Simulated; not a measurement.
# Pb4Bi4Cl4O8, PBE: a self-consistent calculation at fixed positions

Program: an electronic-structure code (development build), plane waves with its own PAW datasets. The cell is a slab in vacuum. It was generated, and needn't be a real material.

## Input

Lengths are in Å, energies in eV and positions fractional. Keys for the starting density, mixing and convergence are left out.

```yaml
crystal:
  lattice:
    - [6.802479, 0.0, 0.0]
    - [-2.278218, 5.09499, 0.0]
    - [0.0, 0.0, 28.46911739]
  atoms:
    - { symbol: Pb, position: [0.74559, 0.389951, 0.42875] }
    - { symbol: Pb, position: [0.7119, 0.377196, 0.62123593] }
    - { symbol: Pb, position: [0.22781, 0.61389, 0.33107172] }
    - { symbol: Pb, position: [0.191665, 0.620459, 0.52525007] }
    - { symbol: Bi, position: [0.163783, 0.110255, 0.42719198] }
    - { symbol: Bi, position: [0.126147, 0.091975, 0.6214907] }
    - { symbol: Bi, position: [0.816615, 0.916355, 0.33170295] }
    - { symbol: Bi, position: [0.781568, 0.914249, 0.52427046] }
    - { symbol: Cl, position: [0.477863, 0.753108, 0.42953102] }
    - { symbol: Cl, position: [0.442272, 0.750346, 0.62149872] }
    - { symbol: Cl, position: [0.492863, 0.244776, 0.32988414] }
    - { symbol: Cl, position: [0.454284, 0.249453, 0.52442693] }
    - { symbol: O, position: [0.972494, 0.746407, 0.47606121] }
    - { symbol: O, position: [0.931559, 0.746662, 0.66988316] }
    - { symbol: O, position: [0.992034, 0.248895, 0.38102823] }
    - { symbol: O, position: [0.95423, 0.261914, 0.57185382] }
    - { symbol: O, position: [0.979012, 0.255955, 0.47658144] }
    - { symbol: O, position: [0.933606, 0.248103, 0.67011586] }
    - { symbol: O, position: [0.986768, 0.75616, 0.38009408] }
    - { symbol: O, position: [0.952307, 0.739927, 0.57235533] }
kpoints:
  mp_grid: { grid: [3, 4, 1], shift: [0.0, 0.0, 0.0] }
magnetization:
  spin_polarized: false
scf:
  occupations: { method: fermi_dirac }
hamiltonian:
  pseudopotentials: { kind: paw }
  xc: pbe
basis:
  ecutwfc: 420
efield:
  axis: 3
  dipole_correction: true
  amplitude: 0.187
```

## Result

- Free energy: -106066.8394 eV per cell, -5303.3420 eV per atom (its zero depends on the PAW datasets)
- Energy extrapolated to zero smearing: -106066.7012 eV per cell
- Valence electrons: 192
- k-points at the start of the run: 7
- Spin: not polarised

Electrons near each atom are the smooth valence density's integral over a sphere (radii in Å: Pb 1.40, Bi 1.40, Cl 1.28, O 0.95). The spheres may overlap, only waves up to 11 Å⁻¹ are summed, and the values aren't ionic charges.

| Atom | Electrons |
|---|---|
| Pb 1 | 11.86 |
| Pb 2 | 11.82 |
| Pb 3 | 11.77 |
| Pb 4 | 11.91 |
| Bi 5 | 12.75 |
| Bi 6 | 12.64 |
| Bi 7 | 12.72 |
| Bi 8 | 12.68 |
| Cl 9 | 6.18 |
| Cl 10 | 6.14 |
| Cl 11 | 6.15 |
| Cl 12 | 6.19 |
| O 13 | 5.61 |
| O 14 | 5.34 |
| O 15 | 5.66 |
| O 16 | 5.62 |
| O 17 | 5.64 |
| O 18 | 5.35 |
| O 19 | 5.61 |
| O 20 | 5.61 |

Long-wave Fourier components of the smooth valence density, as the integral over the cell of the density times exp(-iG·r), in electrons:

| h k l | d, Å | Re | Im |
|---|---|---|---|
| 0 0 1 | 28.469 | -148 | -10.7 |
| 0 0 2 | 14.235 | 51.0 | 7.56 |
| 0 0 3 | 9.490 | 24.1 | 5.35 |
| 0 0 4 | 7.117 | -36.3 | -11.4 |
| 1 0 0 | 6.210 | 45.6 | 10.1 |
| 1 0 1 | 6.067 | -40.6 | -3.10 |
| 1 0 -1 | 6.067 | -30.1 | -11.5 |
| 0 0 5 | 5.694 | 5.46 | 2.45 |
| 1 0 2 | 5.692 | 18.3 | -1.11 |
| 1 0 -2 | 5.692 | 7.32 | 3.88 |
| 1 0 3 | 5.196 | 4.11 | -0.67 |
| 1 0 -3 | 5.196 | 6.27 | 5.92 |
| 0 1 0 | 5.095 | 5.67 | -1.73 |
| 1 -1 0 | 5.087 | 7.46 | 2.60 |

This state isn't known to be the ground state.
